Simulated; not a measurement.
# Ir2Si2K, a composed functional: a self-consistent calculation at fixed positions

Program: an electronic-structure code (development build), plane waves with its own PAW datasets. The cell is a known structure type with other elements put in, then strained and with its atoms displaced. It was generated, and needn't be a real material.

## Input

Lengths are in Å, energies in eV and positions fractional. Keys for the starting density, mixing and convergence are left out.

```yaml
crystal:
  lattice:
    - [-0.021498, 4.229168, -0.072295]
    - [4.079321, -0.021498, 0.049767]
    - [1.956778, 2.208621, -5.933922]
  atoms:
    - { symbol: Ir, position: [0.77656, 0.229171, 0.474365], spin: 1.0 }
    - { symbol: Ir, position: [0.300034, 0.783626, 0.499371], spin: 1.0 }
    - { symbol: Si, position: [0.36371, 0.370084, 0.270275], spin: 0.0 }
    - { symbol: Si, position: [0.581106, 0.559458, 0.786906], spin: 0.0 }
    - { symbol: K, position: [0.080633, 0.89704, 0.012368], spin: 0.0 }
kpoints:
  mp_grid: { grid: [3, 3, 2], shift: [0, 0, 0] }
magnetization:
  spin_polarized: true
scf:
  occupations: { method: fermi_dirac, width: 0.0234 }
hamiltonian:
  pseudopotentials: { kind: paw }
  xc: { exchange: pbe, correlation: pbe, exx: { coeff: 0.072 } }
basis:
  ecutwfc: 420
```

## Result

The hybrid ran on the mesh above. Its free energy and density were then corrected to a 5×5×3 mesh, by adding the change that a PBE run showed between the two meshes.

- Free energy: -26679.8780 eV per cell, -5335.9756 eV per atom (its zero depends on the PAW datasets)
- Valence electrons: 51
- k-points at the start of the run: 10
- Spin: collinear, with every site's spin moment under 0.01 μB

Electrons near each atom are the smooth valence density's integral over a sphere (radii in Å: Ir 1.40, Si 1.40, K 1.40). The spheres may overlap, only waves up to 11 Å⁻¹ are summed, and the values aren't ionic charges.

| Atom | Electrons |
|---|---|
| Ir 1 | 15.93 |
| Ir 2 | 15.92 |
| Si 3 | 3.66 |
| Si 4 | 3.10 |
| K 5 | 7.98 |

Long-wave Fourier components of the smooth valence density, as its integral over the cell times exp(-iG·r), in electrons:

| h k l | d, Å | Re | Im |
|---|---|---|---|
| 0 0 1 | 5.919 | -21.5 | -3.08 |
| 1 0 1 | 4.025 | 6.42 | -4.04 |
| 1 0 0 | 3.938 | 0.87 | -3.10 |
| 0 1 0 | 3.885 | 6.10 | 2.88 |
| 0 1 1 | 3.828 | -2.99 | 2.96 |
| 0 0 2 | 2.959 | 22.0 | 3.15 |
| 1 -1 0 | 2.949 | -15.1 | -0.73 |
| 1 0 2 | 2.936 | 0.79 | -2.92 |
| 1 1 1 | 2.921 | -11.2 | 4.41 |
| 0 1 -1 | 2.871 | 2.72 | 3.79 |
| 1 0 -1 | 2.836 | 5.20 | -1.64 |
| 0 1 2 | 2.802 | 11.3 | 2.79 |
| 1 -1 1 | 2.685 | 19.1 | -6.36 |
| 1 1 2 | 2.626 | 19.8 | -1.94 |

This state isn't known to be the ground state.
